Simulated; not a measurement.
# Ni2Si2Tm, r2SCAN: a self-consistent calculation at fixed positions

Program: an electronic-structure code (development build), plane waves with its own PAW datasets. The cell matches entry 1537820 of the Crystallography Open Database, at 0.967 times its volume per atom.

## Input

Lengths are in Å, energies in eV and positions fractional. Keys for the starting density, mixing and convergence are left out.

```yaml
crystal:
  lattice:
    - [-1.93495771, 1.93495771, 4.70440919]
    - [1.93495771, -1.93495771, 4.70440919]
    - [1.93495771, 1.93495771, -4.70440919]
  atoms:
    - { symbol: Ni, position: [0.75, 0.25, 0.5] }
    - { symbol: Ni, position: [0.25, 0.75, 0.5] }
    - { symbol: Si, position: [0.375, 0.375, 0.0] }
    - { symbol: Si, position: [0.625, 0.625, 0.0] }
    - { symbol: Tm, position: [0.0, 0.0, 0.0] }
kpoints:
  mp_grid: { grid: [5, 5, 7], shift: [0.0, 0.0, 0.0] }
magnetization:
  spin_polarized: true
scf:
  occupations: { method: methfessel_paxton, width: 0.1559 }
hamiltonian:
  pseudopotentials: { kind: paw }
  xc: r2scan
basis:
  ecutwfc: 500
```

## Result

- Free energy: -25895.6228 eV per cell, -5179.1246 eV per atom (its zero depends on the PAW datasets)
- Energy extrapolated to zero smearing: -25895.6222 eV per cell
- Valence electrons: 67
- k-points at the start of the run: 88 (the crystal's symmetry wasn't imposed)
- Spin: collinear
- Total spin moment of the cell: about 2.1 μB

Electrons near each atom are the smooth valence density's integral over a sphere (radii in Å: Ni 1.38, Si 1.40, Tm 1.40). The spheres may overlap, only waves up to 11 Å⁻¹ are summed, and the values aren't ionic charges. The spin moments are the program's own, from other spheres that don't overlap.

| Atom | Electrons | Spin moment, μB |
|---|---|---|
| Ni 1 | 18.24 | 0.16 |
| Ni 2 | 18.24 | 0.16 |
| Si 3 | 3.92 | 0.01 |
| Si 4 | 3.92 | 0.01 |
| Tm 5 | 20.92 | 1.76 |

Long-wave Fourier components of the smooth valence density, as its integral over the cell times exp(-iG·r), in electrons:

| h k l | d, Å | Re | Im |
|---|---|---|---|
| 1 1 -1 | 4.704 | -12.7 | 0.00 |
| 0 1 -1 | 3.579 | 14.8 | 0.00 |
| 0 1 0 | 3.579 | 14.8 | 0.00 |
| 1 0 0 | 3.579 | 14.8 | 0.00 |
| 1 0 -1 | 3.579 | 14.8 | 0.00 |
| 0 0 1 | 2.736 | -9.70 | 0.00 |
| 1 -1 0 | 2.736 | -9.70 | 0.00 |
| 1 2 -2 | 2.437 | 14.3 | 0.00 |
| 1 2 -1 | 2.437 | 14.3 | 0.00 |
| 2 1 -2 | 2.437 | 14.3 | 0.00 |
| 2 1 -1 | 2.437 | 14.3 | 0.00 |
| 0 2 -1 | 2.365 | 37.1 | 0.00 |
| 1 1 0 | 2.365 | 37.1 | 0.00 |
| 1 1 -2 | 2.365 | 37.1 | 0.00 |

This state isn't known to be the ground state. An open f shell has many self-consistent states, and a run often ends in a higher one.
